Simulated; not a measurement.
# K2H4Mg, r2SCAN: a self-consistent calculation at fixed positions

Program: an electronic-structure code (development build), plane waves with its own PAW datasets. The cell is a known structure type with other elements put in, at an estimated volume. It was generated, and needn't be a real material.

## Input

Lengths are in Å, energies in eV and positions fractional. Keys for the starting density, mixing and convergence are left out.

```yaml
crystal:
  lattice:
    - [0.0, 4.059329, 0.0]
    - [4.059329, 0.0, 0.0]
    - [2.029665, 2.029665, -6.929139]
  atoms:
    - { symbol: K, position: [0.358, 0.358, 0.284] }
    - { symbol: K, position: [0.642, 0.642, 0.716] }
    - { symbol: H, position: [0.5, 0.0, 0.0] }
    - { symbol: H, position: [0.0, 0.5, 0.0] }
    - { symbol: Mg, position: [0.0, 0.0, 0.0] }
    - { symbol: H, position: [0.137, 0.137, 0.726] }
    - { symbol: H, position: [0.863, 0.863, 0.274] }
kpoints:
  mp_grid: { grid: [5, 5, 3], shift: [0.5, 0.5, 0.0] }
magnetization:
  spin_polarized: false
scf:
  occupations: { method: fermi_dirac, width: 0.0728 }
  lower_state_search: "off"
hamiltonian:
  pseudopotentials: { kind: paw }
  xc: r2scan
basis:
  ecutwfc: 500
```

## Result

- Free energy: -5077.5345 eV per cell, -725.3621 eV per atom (its zero depends on the PAW datasets)
- Energy extrapolated to zero smearing: -5077.5345 eV per cell
- Valence electrons: 32
- k-points at the start of the run: 24
- Spin: not polarised

Electrons near each atom are the smooth valence density's integral over a sphere (radii in Å: K 1.40, H 0.66, Mg 1.40). The spheres may overlap, only waves up to 11 Å⁻¹ are summed, and the values aren't ionic charges.

| Atom | Electrons |
|---|---|
| K 1 | 7.84 |
| K 2 | 7.84 |
| H 3 | 0.67 |
| H 4 | 0.67 |
| Mg 5 | 9.04 |
| H 6 | 0.65 |
| H 7 | 0.65 |

Long-wave Fourier components of the smooth valence density, as its integral over the cell times exp(-iG·r), in electrons:

| h k l | d, Å | Re | Im |
|---|---|---|---|
| 0 0 1 | 6.929 | 7.62 | 0.00 |
| 0 1 0 | 3.896 | 1.40 | 0.00 |
| 0 1 1 | 3.896 | 1.40 | 0.00 |
| 1 0 0 | 3.896 | 1.40 | 0.00 |
| 1 0 1 | 3.896 | 1.40 | 0.00 |
| 0 0 2 | 3.465 | -2.89 | 0.00 |
| 0 1 -1 | 3.049 | 14.8 | 0.00 |
| 1 0 -1 | 3.049 | 14.8 | 0.00 |
| 0 1 2 | 3.049 | 14.8 | 0.00 |
| 1 0 2 | 3.049 | 14.8 | 0.00 |
| 1 1 1 | 2.870 | 16.7 | 0.00 |
| 1 -1 0 | 2.870 | 16.7 | 0.00 |
| 1 1 0 | 2.652 | 3.04 | 0.00 |
| 1 1 2 | 2.652 | 3.04 | 0.00 |

This state isn't known to be the ground state.
